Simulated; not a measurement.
# CY2, PBEsol with spin-orbit coupling: a self-consistent calculation at fixed positions

Program: an electronic-structure code (development build), plane waves with its own PAW datasets. The cell matches entry 1531888 of the Crystallography Open Database, at 1.049 times its volume per atom.

## Input

Lengths are in Å, energies in eV and positions fractional. Keys for the starting density, mixing and convergence are left out.

```yaml
crystal:
  lattice:
    - [1.84167012, 1.06328754, 6.08463858]
    - [-1.84167012, 1.06328754, 6.08463858]
    - [0.0, -2.12657509, 6.08463858]
  atoms:
    - { symbol: C, position: [0.0, 0.0, 0.0] }
    - { symbol: "Y", position: [0.25793, 0.25793, 0.25793] }
    - { symbol: "Y", position: [0.74207, 0.74207, 0.74207] }
kpoints:
  mp_grid: { grid: [6, 6, 6], shift: [0.0, 0.0, 0.0] }
magnetization:
  noncollinear: true
  spin_orbit: true
scf:
  occupations: { method: fermi_dirac, width: 0.0139 }
hamiltonian:
  pseudopotentials: { kind: paw_fr }
  xc: pbesol
basis:
  ecutwfc: 420
```

## Result

- Free energy: -7839.1076 eV per cell, -2613.0359 eV per atom (its zero depends on the PAW datasets)
- Energy extrapolated to zero smearing: -7839.1069 eV per cell
- Valence electrons: 26
- k-points at the start of the run: 32
- Spin: spinor wavefunctions, with every site's spin moment under 0.01 μB

Electrons near each atom are the smooth valence density's integral over a sphere (radii in Å: C 1.06, Y 1.40). The spheres may overlap, only waves up to 11 Å⁻¹ are summed, and the values aren't ionic charges.

| Atom | Electrons |
|---|---|
| C 1 | 3.60 |
| Y 2 | 8.88 |
| Y 3 | 8.88 |

Long-wave Fourier components of the smooth valence density, as its integral over the cell times exp(-iG·r), in electrons:

| h k l | d, Å | Re | Im |
|---|---|---|---|
| 1 1 1 | 6.085 | 6.33 | 0.00 |
| 0 1 0 | 3.142 | 2.00 | 0.00 |
| 1 0 0 | 3.142 | 2.00 | 0.00 |
| 0 0 1 | 3.142 | 2.00 | 0.00 |
| 2 2 2 | 3.042 | -7.53 | 0.00 |
| 1 0 1 | 3.011 | -7.98 | 0.00 |
| 0 1 1 | 3.011 | -7.98 | 0.00 |
| 1 1 0 | 3.011 | -7.98 | 0.00 |
| 1 1 2 | 2.615 | 10.7 | 0.00 |
| 2 1 1 | 2.615 | 10.7 | 0.00 |
| 1 2 1 | 2.615 | 10.7 | 0.00 |
| 2 1 2 | 2.402 | -0.31 | 0.00 |
| 1 2 2 | 2.402 | -0.31 | 0.00 |
| 2 2 1 | 2.402 | -0.31 | 0.00 |

This state isn't known to be the ground state.
